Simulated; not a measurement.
# RhSb, r2SCAN0: a self-consistent calculation at fixed positions

Program: an electronic-structure code (development build), plane waves with its own PAW datasets. The cell is a known structure type with other elements put in, at an estimated volume. It was generated, and needn't be a real material.

## Input

Lengths are in Å, energies in eV and positions fractional. Keys for the starting density, mixing and convergence are left out.

```yaml
crystal:
  lattice:
    - [0.0, 2.881606, 2.881606]
    - [2.881606, 0.0, 2.881606]
    - [2.881606, 2.881606, 0.0]
  atoms:
    - { symbol: Rh, position: [0.0, 0.0, 0.0] }
    - { symbol: Sb, position: [0.5, 0.5, 0.5] }
kpoints:
  mp_grid: { grid: [3, 3, 3], shift: [0, 0, 0] }
magnetization:
  spin_polarized: false
scf:
  occupations: { method: cold, width: 0.0131 }
hamiltonian:
  pseudopotentials: { kind: paw }
  xc: r2scan0
basis:
  ecutwfc: 500
```

## Result

The hybrid ran on the mesh above. Its free energy and density were then corrected to a 5×5×5 mesh, by adding the change that an r2SCAN run showed between the two meshes.

- Free energy: -12912.3443 eV per cell, -6456.1721 eV per atom (its zero depends on the PAW datasets)
- Valence electrons: 32
- k-points at the start of the run: 4
- Spin: not polarised

Electrons near each atom are the smooth valence density's integral over a sphere (radii in Å: Rh 1.40, Sb 1.40). The spheres may overlap, only waves up to 11 Å⁻¹ are summed, and the values aren't ionic charges.

| Atom | Electrons |
|---|---|
| Rh 1 | 16.09 |
| Sb 2 | 12.91 |

Long-wave Fourier components of the smooth valence density, as its integral over the cell times exp(-iG·r), in electrons:

| h k l | d, Å | Re | Im |
|---|---|---|---|
| 0 0 1 | 3.327 | 2.12 | 0.00 |
| 0 1 0 | 3.327 | 2.12 | 0.00 |
| 1 0 0 | 3.327 | 2.12 | 0.00 |
| 1 1 1 | 3.327 | 2.12 | 0.00 |
| 0 1 1 | 2.882 | 18.8 | 0.00 |
| 1 0 1 | 2.882 | 18.8 | 0.00 |
| 1 1 0 | 2.882 | 18.8 | 0.00 |
| 0 1 -1 | 2.038 | 12.9 | 0.00 |
| 1 0 -1 | 2.038 | 12.9 | 0.00 |
| 1 1 2 | 2.038 | 12.9 | 0.00 |
| 1 2 1 | 2.038 | 12.9 | 0.00 |
| 1 -1 0 | 2.038 | 12.9 | 0.00 |
| 2 1 1 | 2.038 | 12.9 | 0.00 |
| 0 1 2 | 1.738 | 0.32 | 0.00 |

A later search on this cell and these settings reached a state 57 meV per atom lower, so the state above isn't the ground state.
